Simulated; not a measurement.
# Ag2La2Sb4, a composed functional: a self-consistent calculation at fixed positions

Program: an electronic-structure code (development build), plane waves with its own PAW datasets. The cell is disordered. It was generated, and needn't be a real material.

## Input

Lengths are in Å, energies in eV and positions fractional. Keys for the starting density, mixing and convergence are left out.

```yaml
crystal:
  lattice:
    - [6.511731, -0.324614, 1.001553]
    - [-0.246474, 7.154178, -0.070959]
    - [0.391638, -0.80955, 4.897146]
  atoms:
    - { symbol: Ag, position: [0.320502, 0.535189, 0.73531] }
    - { symbol: Ag, position: [0.195064, 0.006293, 0.441134] }
    - { symbol: La, position: [0.891294, 0.323093, 0.020101] }
    - { symbol: La, position: [0.548557, 0.956809, 0.772065] }
    - { symbol: Sb, position: [0.336991, 0.318463, 0.165565] }
    - { symbol: Sb, position: [0.87384, 0.822138, 0.19591] }
    - { symbol: Sb, position: [0.928651, 0.651413, 0.638625] }
    - { symbol: Sb, position: [0.456989, 0.691756, 0.2334] }
kpoints:
  mp_grid: { grid: [3, 3, 4], shift: [0.5, 0.0, 0.0] }
magnetization:
  spin_polarized: true
scf:
  occupations: { method: fermi_dirac }
hamiltonian:
  pseudopotentials: { kind: paw }
  xc:
    exchange: { pbe: { weight: 1.0, kappa: 0.823, mu: 0.1001 } }
    correlation: { pbe: 1.0 }
basis:
  ecutwfc: 420
```

## Result

- Free energy: -52744.9052 eV per cell, -6593.1132 eV per atom (its zero depends on the PAW datasets)
- Energy extrapolated to zero smearing: -52744.8037 eV per cell
- Valence electrons: 120
- k-points at the start of the run: 19
- Spin: collinear, with every site's spin moment under 0.01 μB

Electrons near each atom are the smooth valence density's integral over a sphere (radii in Å: Ag 1.40, La 1.40, Sb 1.40). The spheres may overlap, only waves up to 11 Å⁻¹ are summed, and the values aren't ionic charges.

| Atom | Electrons |
|---|---|
| Ag 1 | 18.08 |
| Ag 2 | 18.04 |
| La 3 | 8.16 |
| La 4 | 8.27 |
| Sb 5 | 13.21 |
| Sb 6 | 13.22 |
| Sb 7 | 13.16 |
| Sb 8 | 13.26 |

Long-wave Fourier components of the smooth valence density, as its integral over the cell times exp(-iG·r), in electrons:

| h k l | d, Å | Re | Im |
|---|---|---|---|
| 0 1 0 | 7.041 | -7.24 | 20.9 |
| 1 0 0 | 6.405 | -1.53 | -23.6 |
| 1 -1 0 | 4.849 | 19.5 | 2.48 |
| 0 0 1 | 4.777 | -4.90 | -7.82 |
| 1 1 0 | 4.634 | -4.72 | 7.88 |
| 1 0 1 | 4.322 | -8.50 | 14.4 |
| 0 1 -1 | 4.285 | -9.93 | 3.91 |
| 1 -1 1 | 4.011 | -9.18 | -3.78 |
| 0 1 1 | 3.688 | -12.5 | -25.6 |
| 0 2 0 | 3.521 | 4.39 | -1.05 |
| 1 0 -1 | 3.474 | -7.78 | 10.2 |
| 1 1 1 | 3.425 | -14.0 | 7.47 |
| 1 1 -1 | 3.235 | 9.59 | 12.0 |
| 2 0 0 | 3.203 | -4.50 | 33.2 |

This state isn't known to be the ground state.
